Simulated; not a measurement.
# V4Ge2O8, r2SCAN: a self-consistent calculation at fixed positions

Program: an electronic-structure code (development build), plane waves with its own PAW datasets. The cell is a known structure type with other elements put in, at an estimated volume. It was generated, and needn't be a real material.

## Input

Lengths are in Å, energies in eV and positions fractional. Keys for the starting density, mixing and convergence are left out.

```yaml
crystal:
  lattice:
    - [0.0, 4.20238366, 4.20238366]
    - [4.20238366, 0.0, 4.20238366]
    - [4.20238366, 4.20238366, 0.0]
  atoms:
    - { symbol: V, position: [0.625, 0.625, 0.625] }
    - { symbol: V, position: [0.125, 0.625, 0.625] }
    - { symbol: V, position: [0.625, 0.625, 0.125] }
    - { symbol: V, position: [0.625, 0.125, 0.625] }
    - { symbol: Ge, position: [0.0, 0.0, 0.0] }
    - { symbol: Ge, position: [0.25, 0.25, 0.25] }
    - { symbol: O, position: [0.3685, 0.3685, 0.3685] }
    - { symbol: O, position: [0.3555, 0.8815, 0.8815] }
    - { symbol: O, position: [0.3685, 0.3685, 0.8945] }
    - { symbol: O, position: [0.8815, 0.3555, 0.8815] }
    - { symbol: O, position: [0.8945, 0.3685, 0.3685] }
    - { symbol: O, position: [0.8815, 0.8815, 0.8815] }
    - { symbol: O, position: [0.3685, 0.8945, 0.3685] }
    - { symbol: O, position: [0.8815, 0.8815, 0.3555] }
kpoints:
  mp_grid: { grid: [4, 4, 4], shift: [0.0, 0.0, 0.0] }
magnetization:
  spin_polarized: false
scf:
  occupations: { method: fermi_dirac }
  lower_state_search: "off"
hamiltonian:
  pseudopotentials: { kind: paw }
  xc: r2scan
basis:
  ecutwfc: 500
```

## Result

- Free energy: -24826.7542 eV per cell, -1773.3396 eV per atom (its zero depends on the PAW datasets)
- Energy extrapolated to zero smearing: -24826.6090 eV per cell
- Valence electrons: 128
- k-points at the start of the run: 8
- Spin: not polarised

Electrons near each atom are the smooth valence density's integral over a sphere (radii in Å: V 1.40, Ge 1.40, O 0.95). The spheres may overlap, only waves up to 11 Å⁻¹ are summed, and the values aren't ionic charges.

| Atom | Electrons |
|---|---|
| V 1 | 12.22 |
| V 2 | 12.22 |
| V 3 | 12.22 |
| V 4 | 12.22 |
| Ge 5 | 15.42 |
| Ge 6 | 15.42 |
| O 7 | 5.83 |
| O 8 | 5.83 |
| O 9 | 5.83 |
| O 10 | 5.83 |
| O 11 | 5.83 |
| O 12 | 5.83 |
| O 13 | 5.83 |
| O 14 | 5.83 |

Long-wave Fourier components of the smooth valence density, as its integral over the cell times exp(-iG·r), in electrons:

| h k l | d, Å | Re | Im |
|---|---|---|---|
| 0 0 1 | 4.853 | -1.60 | 1.60 |
| 0 1 0 | 4.853 | -1.60 | 1.60 |
| 1 0 0 | 4.853 | -1.60 | 1.60 |
| 1 1 1 | 4.853 | -1.60 | -1.60 |
| 1 2 1 | 2.971 | 19.1 | 0.00 |
| 2 1 1 | 2.971 | 19.1 | 0.00 |
| 0 1 -1 | 2.971 | 19.1 | 0.00 |
| 1 0 -1 | 2.971 | 19.1 | 0.00 |
| 1 1 2 | 2.971 | 19.1 | 0.00 |
| 1 -1 0 | 2.971 | 19.1 | 0.00 |
| 0 1 2 | 2.534 | 19.4 | 19.4 |
| 0 2 1 | 2.534 | 19.4 | 19.4 |
| 1 0 2 | 2.534 | 19.4 | 19.4 |
| 1 1 -1 | 2.534 | 19.4 | -19.4 |

This state isn't known to be the ground state.
